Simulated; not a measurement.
# Cr4O4Br4, PBE +U: a self-consistent calculation at fixed positions

Program: an electronic-structure code (development build), plane waves with its own PAW datasets. The cell matches entry 1534386 of the Crystallography Open Database, at 0.992 times its volume per atom.

## Input

Lengths are in Å, energies in eV and positions fractional. Keys for the starting density, mixing and convergence are left out.

```yaml
crystal:
  lattice:
    - [7.70574325, 0.0, 0.0]
    - [0.0, 3.22352604, 0.0]
    - [0.0, 0.0, 8.33808097]
  atoms:
    - { symbol: Cr, position: [0.125, 0.25, 0.102], spin: 3.0 }
    - { symbol: Cr, position: [0.625, 0.25, 0.102], spin: 3.0 }
    - { symbol: Cr, position: [0.375, 0.75, 0.898], spin: 3.0 }
    - { symbol: Cr, position: [0.875, 0.75, 0.898], spin: 3.0 }
    - { symbol: O, position: [0.125, 0.75, 0.965] }
    - { symbol: O, position: [0.625, 0.75, 0.965] }
    - { symbol: O, position: [0.375, 0.25, 0.035] }
    - { symbol: O, position: [0.875, 0.25, 0.035] }
    - { symbol: Br, position: [0.125, 0.75, 0.32] }
    - { symbol: Br, position: [0.625, 0.75, 0.32] }
    - { symbol: Br, position: [0.375, 0.25, 0.68] }
    - { symbol: Br, position: [0.875, 0.25, 0.68] }
kpoints:
  mp_grid: { grid: [3, 6, 2], shift: [0.0, 0.5, 0.0] }
magnetization:
  spin_polarized: true
scf:
  occupations: { method: gaussian, width: 0.0176 }
hamiltonian:
  pseudopotentials: { kind: paw }
  xc: pbe
  hubbard:
    projectors: all-electron-ortho-atomic
    sites: [{ species: Cr, l: d, u_eff: 5.99 }]
basis:
  ecutwfc: 420
```

## Result

- Free energy: -26906.4704 eV per cell, -2242.2059 eV per atom (its zero depends on the PAW datasets)
- Energy extrapolated to zero smearing: -26906.4704 eV per cell
- Valence electrons: 108
- k-points at the start of the run: 12
- Spin: collinear
- Total spin moment of the cell: about 12.0 μB

Electrons near each atom are the smooth valence density's integral over a sphere (radii in Å: Cr 1.40, O 0.95, Br 1.40). The spheres may overlap, only waves up to 11 Å⁻¹ are summed, and the values aren't ionic charges. The spin moments are the program's own, from other spheres that don't overlap.

| Atom | Electrons | Spin moment, μB |
|---|---|---|
| Cr 1 | 13.83 | 2.55 |
| Cr 2 | 13.83 | 2.55 |
| Cr 3 | 13.83 | 2.55 |
| Cr 4 | 13.83 | 2.55 |
| O 5 | 5.81 | -0.10 |
| O 6 | 5.81 | -0.10 |
| O 7 | 5.81 | -0.10 |
| O 8 | 5.81 | -0.10 |
| Br 9 | 6.21 | -0.07 |
| Br 10 | 6.21 | -0.07 |
| Br 11 | 6.21 | -0.07 |
| Br 12 | 6.21 | -0.07 |

Long-wave Fourier components of the smooth valence density, as its integral over the cell times exp(-iG·r), in electrons:

| h k l | d, Å | Re | Im |
|---|---|---|---|
| 0 0 1 | 8.338 | 53.7 | 0.00 |
| 0 0 2 | 4.169 | 19.7 | 0.00 |
| 2 0 1 | 3.498 | -33.0 | 0.00 |
| 2 0 -1 | 3.498 | 33.0 | 0.00 |
| 0 1 1 | 3.007 | -15.5 | 0.00 |
| 0 1 -1 | 3.007 | 15.5 | 0.00 |
| 2 0 2 | 2.830 | -19.2 | 0.00 |
| 2 0 -2 | 2.830 | 19.2 | 0.00 |
| 0 0 3 | 2.779 | 10.9 | 0.00 |
| 0 1 2 | 2.550 | -44.6 | 0.00 |
| 0 1 -2 | 2.550 | 44.6 | 0.00 |
| 2 1 0 | 2.472 | -9.45 | 0.00 |
| 2 -1 0 | 2.472 | 9.45 | 0.00 |
| 2 1 1 | 2.370 | -13.1 | 0.00 |

This state isn't known to be the ground state.
